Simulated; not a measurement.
# Tb4Pd4Ge4, a composed functional: a self-consistent calculation at fixed positions

Program: an electronic-structure code (development build), plane waves with its own PAW datasets. The cell is a known structure type with other elements put in, then strained and with its atoms displaced. It was generated, and needn't be a real material.

## Input

Lengths are in Å, energies in eV and positions fractional. Keys for the starting density, mixing and convergence are left out.

```yaml
crystal:
  lattice:
    - [2.045984, 3.574235, -0.035375]
    - [-2.052446, 3.577966, -0.041537]
    - [0.026068, -0.18785, 17.646053]
  atoms:
    - { symbol: Tb, position: [0.974964, 0.008993, 0.003479] }
    - { symbol: Tb, position: [0.996971, 0.005262, 0.502754] }
    - { symbol: Tb, position: [0.013728, 0.011442, 0.252628] }
    - { symbol: Tb, position: [0.013425, 0.979588, 0.751462] }
    - { symbol: Pd, position: [0.673179, 0.667789, 0.144539] }
    - { symbol: Pd, position: [0.309249, 0.332675, 0.649382] }
    - { symbol: Pd, position: [0.666388, 0.663732, 0.350341] }
    - { symbol: Pd, position: [0.34082, 0.333197, 0.854829] }
    - { symbol: Ge, position: [0.333111, 0.327503, 0.107388] }
    - { symbol: Ge, position: [0.678984, 0.676939, 0.610422] }
    - { symbol: Ge, position: [0.319756, 0.3369, 0.388531] }
    - { symbol: Ge, position: [0.66617, 0.662006, 0.885404] }
kpoints:
  mp_grid: { grid: [5, 5, 1], shift: [0.0, 0.0, 0.5] }
magnetization:
  spin_polarized: false
scf:
  occupations: { method: fermi_dirac, width: 0.1331 }
  lower_state_search: standard
hamiltonian:
  pseudopotentials: { kind: paw }
  xc: { exchange: r2scan, correlation: pbesol }
basis:
  ecutwfc: 500
```

## Result

- Free energy: -85070.0488 eV per cell, -7089.1707 eV per atom (its zero depends on the PAW datasets)
- Energy extrapolated to zero smearing: -85069.6184 eV per cell
- Valence electrons: 204
- k-points at the start of the run: 13
- Spin: not polarised

Electrons near each atom are the smooth valence density's integral over a sphere (radii in Å: Tb 1.40, Pd 1.40, Ge 1.40). The spheres may overlap, only waves up to 11 Å⁻¹ are summed, and the values aren't ionic charges.

| Atom | Electrons |
|---|---|
| Tb 1 | 16.72 |
| Tb 2 | 16.72 |
| Tb 3 | 16.73 |
| Tb 4 | 16.74 |
| Pd 5 | 17.49 |
| Pd 6 | 17.52 |
| Pd 7 | 17.53 |
| Pd 8 | 17.54 |
| Ge 9 | 13.22 |
| Ge 10 | 13.23 |
| Ge 11 | 13.18 |
| Ge 12 | 13.23 |

Long-wave Fourier components of the smooth valence density, as its integral over the cell times exp(-iG·r), in electrons:

| h k l | d, Å | Re | Im |
|---|---|---|---|
| 0 0 1 | 17.643 | 0.68 | 0.35 |
| 0 0 2 | 8.822 | -9.43 | -0.28 |
| 0 0 3 | 5.881 | 1.37 | -1.06 |
| 0 0 4 | 4.411 | -34.8 | -6.37 |
| 1 1 0 | 3.575 | 0.79 | -0.91 |
| 0 1 0 | 3.558 | 4.60 | -0.45 |
| 1 0 0 | 3.553 | 7.34 | -0.29 |
| 0 0 5 | 3.529 | -4.19 | -2.22 |
| 1 1 -1 | 3.519 | 16.9 | 3.06 |
| 0 1 -1 | 3.497 | -10.3 | -1.01 |
| 1 1 1 | 3.490 | -13.3 | 1.46 |
| 1 0 -1 | 3.489 | -15.5 | 2.03 |
| 0 1 1 | 3.479 | 9.24 | -1.04 |
| 1 0 1 | 3.478 | 9.85 | 2.77 |

This state isn't known to be the ground state.
